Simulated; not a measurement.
# Ge2S8Zn2Li4, a composed functional: a self-consistent calculation at fixed positions

Program: an electronic-structure code (development build), plane waves with its own PAW datasets. The cell is a crystal's, with a point defect. It was generated, and needn't be a real material.

## Input

Lengths are in Å, energies in eV and positions fractional. Keys for the starting density, mixing and convergence are left out.

```yaml
crystal:
  lattice:
    - [6.312387, -0.150575, 0.02434]
    - [-0.158137, 6.867325, -0.177994]
    - [-0.066518, -0.211258, 7.957536]
  atoms:
    - { symbol: Ge, position: [0.794954, 0.323227, 0.028332] }
    - { symbol: Ge, position: [0.314829, 0.678157, 0.531664] }
    - { symbol: S, position: [0.308913, 0.181094, 0.751072] }
    - { symbol: Zn, position: [0.80056, 0.833418, 0.251228] }
    - { symbol: S, position: [0.159045, 0.315941, 0.036586] }
    - { symbol: S, position: [0.638576, 0.686995, 0.516319] }
    - { symbol: S, position: [0.678437, 0.172859, 0.788518] }
    - { symbol: S, position: [0.171456, 0.810437, 0.271247] }
    - { symbol: S, position: [0.695251, 0.635872, 0.039959] }
    - { symbol: S, position: [0.195905, 0.357898, 0.537504] }
    - { symbol: S, position: [0.703891, 0.16674, 0.243095] }
    - { symbol: Zn, position: [0.214776, 0.849355, 0.750716] }
    - { symbol: Li, position: [0.313487, 0.172999, 0.286507] }
    - { symbol: Li, position: [0.808255, 0.824403, 0.78799] }
    - { symbol: Li, position: [0.302823, 0.677597, 0.010314] }
    - { symbol: Li, position: [0.804939, 0.34112, 0.495129] }
kpoints:
  mp_grid: { grid: [3, 3, 3], shift: [0.0, 0.0, 0.5] }
magnetization:
  spin_polarized: false
scf:
  occupations: { method: fermi_dirac }
  lower_state_search: "off"
hamiltonian:
  pseudopotentials: { kind: paw }
  xc: { exchange: r2scan, correlation: pbe }
basis:
  ecutwfc: 500
```

## Result

- Free energy: -23330.5706 eV per cell, -1458.1607 eV per atom (its zero depends on the PAW datasets)
- Energy extrapolated to zero smearing: -23330.5260 eV per cell
- Valence electrons: 112
- k-points at the start of the run: 14
- Spin: not polarised

Electrons near each atom are the smooth valence density's integral over a sphere (radii in Å: Ge 1.40, S 1.32, Zn 1.40, Li 1.40). The spheres may overlap, only waves up to 11 Å⁻¹ are summed, and the values aren't ionic charges.

| Atom | Electrons |
|---|---|
| Ge 1 | 13.29 |
| Ge 2 | 13.40 |
| S 3 | 5.24 |
| Zn 4 | 11.32 |
| S 5 | 5.31 |
| S 6 | 5.56 |
| S 7 | 5.35 |
| S 8 | 5.33 |
| S 9 | 5.49 |
| S 10 | 5.40 |
| S 11 | 5.53 |
| Zn 12 | 11.46 |
| Li 13 | 2.70 |
| Li 14 | 2.62 |
| Li 15 | 2.71 |
| Li 16 | 2.65 |

Long-wave Fourier components of the smooth valence density, as the integral over the cell of the density times exp(-iG·r), in electrons:

| h k l | d, Å | Re | Im |
|---|---|---|---|
| 0 0 1 | 7.950 | 0.79 | -1.06 |
| 0 1 0 | 6.854 | -1.16 | 9.80 |
| 1 0 0 | 6.307 | 0.78 | -0.10 |
| 0 1 -1 | 5.331 | -0.75 | -20.6 |
| 0 1 1 | 5.061 | 1.24 | -18.0 |
| 1 0 -1 | 4.956 | -12.6 | 26.1 |
| 1 0 1 | 4.926 | 29.1 | 15.7 |
| 1 -1 0 | 4.754 | -11.6 | 2.66 |
| 1 1 0 | 4.536 | 15.7 | -3.93 |
| 1 -1 1 | 4.138 | 1.76 | -19.8 |
| 1 -1 -1 | 4.025 | -9.02 | 0.15 |
| 1 1 -1 | 4.008 | -9.28 | -15.1 |
| 0 0 2 | 3.975 | 0.95 | -9.64 |
| 1 1 1 | 3.875 | 5.28 | 2.81 |

This state isn't known to be the ground state.
